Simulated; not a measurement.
# O4S2Sc4, r2SCAN: a self-consistent calculation at fixed positions

Program: an electronic-structure code (development build), plane waves with its own PAW datasets. The cell is strained, with displaced atoms. It was generated, and needn't be a real material.

## Input

Lengths are in Å, energies in eV and positions fractional. Keys for the starting density, mixing and convergence are left out.

```yaml
crystal:
  lattice:
    - [1.75766, 3.054735, -0.028104]
    - [-1.770423, 3.062104, -0.00948]
    - [-0.066244, -0.077183, 12.638226]
  atoms:
    - { symbol: O, position: [0.390461, 0.330921, 0.06597] }
    - { symbol: O, position: [0.676937, 0.666917, 0.546954] }
    - { symbol: O, position: [0.333689, 0.276609, 0.427282] }
    - { symbol: O, position: [0.677997, 0.60841, 0.947537] }
    - { symbol: S, position: [0.002789, 0.964179, 0.256429] }
    - { symbol: S, position: [0.898128, 0.059451, 0.745142] }
    - { symbol: Sc, position: [0.342513, 0.256018, 0.899186] }
    - { symbol: Sc, position: [0.634565, 0.714287, 0.390467] }
    - { symbol: Sc, position: [0.289354, 0.377275, 0.582173] }
    - { symbol: Sc, position: [0.659323, 0.69128, 0.121182] }
kpoints:
  mp_grid: { grid: [6, 6, 2], shift: [0.5, 0.0, 0.0] }
magnetization:
  spin_polarized: false
scf:
  occupations: { method: fermi_dirac, width: 0.0134 }
  lower_state_search: "off"
hamiltonian:
  pseudopotentials: { kind: paw }
  xc: r2scan
basis:
  ecutwfc: 500
```

## Result

- Free energy: -12669.0546 eV per cell, -1266.9055 eV per atom (its zero depends on the PAW datasets)
- Energy extrapolated to zero smearing: -12669.0546 eV per cell
- Valence electrons: 80
- k-points at the start of the run: 36
- Spin: not polarised

Electrons near each atom are the smooth valence density's integral over a sphere (radii in Å: O 0.95, S 1.32, Sc 1.40). The spheres may overlap, only waves up to 11 Å⁻¹ are summed, and the values aren't ionic charges.

| Atom | Electrons |
|---|---|
| O 1 | 5.77 |
| O 2 | 5.86 |
| O 3 | 5.90 |
| O 4 | 5.76 |
| S 5 | 5.59 |
| S 6 | 5.39 |
| Sc 7 | 9.73 |
| Sc 8 | 10.46 |
| Sc 9 | 10.05 |
| Sc 10 | 9.79 |

Long-wave Fourier components of the smooth valence density, as the integral over the cell of the density times exp(-iG·r), in electrons:

| h k l | d, Å | Re | Im |
|---|---|---|---|
| 0 0 1 | 12.637 | -1.51 | -3.83 |
| 0 0 2 | 6.319 | 16.1 | 1.47 |
| 0 0 3 | 4.212 | -2.98 | 0.63 |
| 0 0 4 | 3.159 | -13.8 | -0.18 |
| 0 1 0 | 3.062 | -12.3 | -0.70 |
| 1 1 0 | 3.058 | -18.6 | -0.67 |
| 1 0 0 | 3.050 | -17.8 | 1.73 |
| 1 1 -1 | 2.981 | 8.49 | -1.66 |
| 0 1 1 | 2.978 | 10.1 | -3.03 |
| 1 0 -1 | 2.976 | -7.51 | -0.79 |
| 0 1 -1 | 2.974 | -9.14 | -1.75 |
| 1 1 1 | 2.964 | -3.53 | 0.47 |
| 1 0 1 | 2.955 | 3.64 | 4.87 |
| 1 1 -2 | 2.766 | -16.4 | 2.86 |

This state isn't known to be the ground state.
